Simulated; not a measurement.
# F6Br2, r2SCAN: a self-consistent calculation at fixed positions

Program: an electronic-structure code (development build), plane waves with its own PAW datasets. The cell is strained, with displaced atoms. It was generated, and needn't be a real material.

## Input

Lengths are in Å, energies in eV and positions fractional. Keys for the starting density, mixing and convergence are left out.

```yaml
crystal:
  lattice:
    - [2.550558, 3.418678, -0.036093]
    - [2.651782, -3.492327, 0.079468]
    - [-0.054057, 0.104788, -7.008897]
  atoms:
    - { symbol: F, position: [0.114276, 0.874901, 0.028737] }
    - { symbol: F, position: [0.870308, 0.116197, 0.522114] }
    - { symbol: F, position: [0.563076, 0.433362, 0.787172] }
    - { symbol: F, position: [0.429666, 0.534523, 0.281484] }
    - { symbol: F, position: [0.242507, 0.759189, 0.695752] }
    - { symbol: F, position: [0.754321, 0.24339, 0.191308] }
    - { symbol: Br, position: [0.336326, 0.655131, 0.927116] }
    - { symbol: Br, position: [0.65352, 0.346203, 0.436599] }
kpoints:
  mp_grid: { grid: [5, 4, 3], shift: [0.5, 0.5, 0.0] }
magnetization:
  spin_polarized: false
scf:
  occupations: { method: fermi_dirac }
  lower_state_search: "off"
hamiltonian:
  pseudopotentials: { kind: paw }
  xc: r2scan
basis:
  ecutwfc: 500
```

## Result

- Free energy: -10433.1093 eV per cell, -1304.1387 eV per atom (its zero depends on the PAW datasets)
- Energy extrapolated to zero smearing: -10433.1093 eV per cell
- Valence electrons: 56
- k-points at the start of the run: 30
- Spin: not polarised

Electrons near each atom are the smooth valence density's integral over a sphere (radii in Å: F 0.96, Br 1.40). The spheres may overlap, only waves up to 11 Å⁻¹ are summed, and the values aren't ionic charges.

| Atom | Electrons |
|---|---|
| F 1 | 6.81 |
| F 2 | 6.80 |
| F 3 | 6.76 |
| F 4 | 6.75 |
| F 5 | 6.69 |
| F 6 | 6.66 |
| Br 7 | 7.44 |
| Br 8 | 7.22 |

Long-wave Fourier components of the smooth valence density, as its integral over the cell times exp(-iG·r), in electrons:

| h k l | d, Å | Re | Im |
|---|---|---|---|
| 0 0 1 | 7.005 | 0.24 | 0.01 |
| 0 1 0 | 4.212 | -6.67 | -0.95 |
| 1 0 0 | 4.099 | -6.20 | 0.05 |
| 0 1 -1 | 3.661 | 8.10 | 7.95 |
| 0 1 1 | 3.561 | -8.59 | 8.27 |
| 1 0 1 | 3.548 | 7.52 | -8.09 |
| 1 0 -1 | 3.528 | -6.84 | -7.62 |
| 0 0 2 | 3.503 | -3.99 | -1.37 |
| 1 -1 0 | 3.453 | -4.72 | -0.96 |
| 1 -1 1 | 3.137 | 4.26 | -8.18 |
| 1 -1 -1 | 3.060 | -4.38 | -6.58 |
| 0 1 -2 | 2.736 | 13.4 | 9.19 |
| 1 0 2 | 2.671 | 13.8 | -7.09 |
| 1 0 -2 | 2.654 | 13.3 | 8.95 |

This state isn't known to be the ground state.
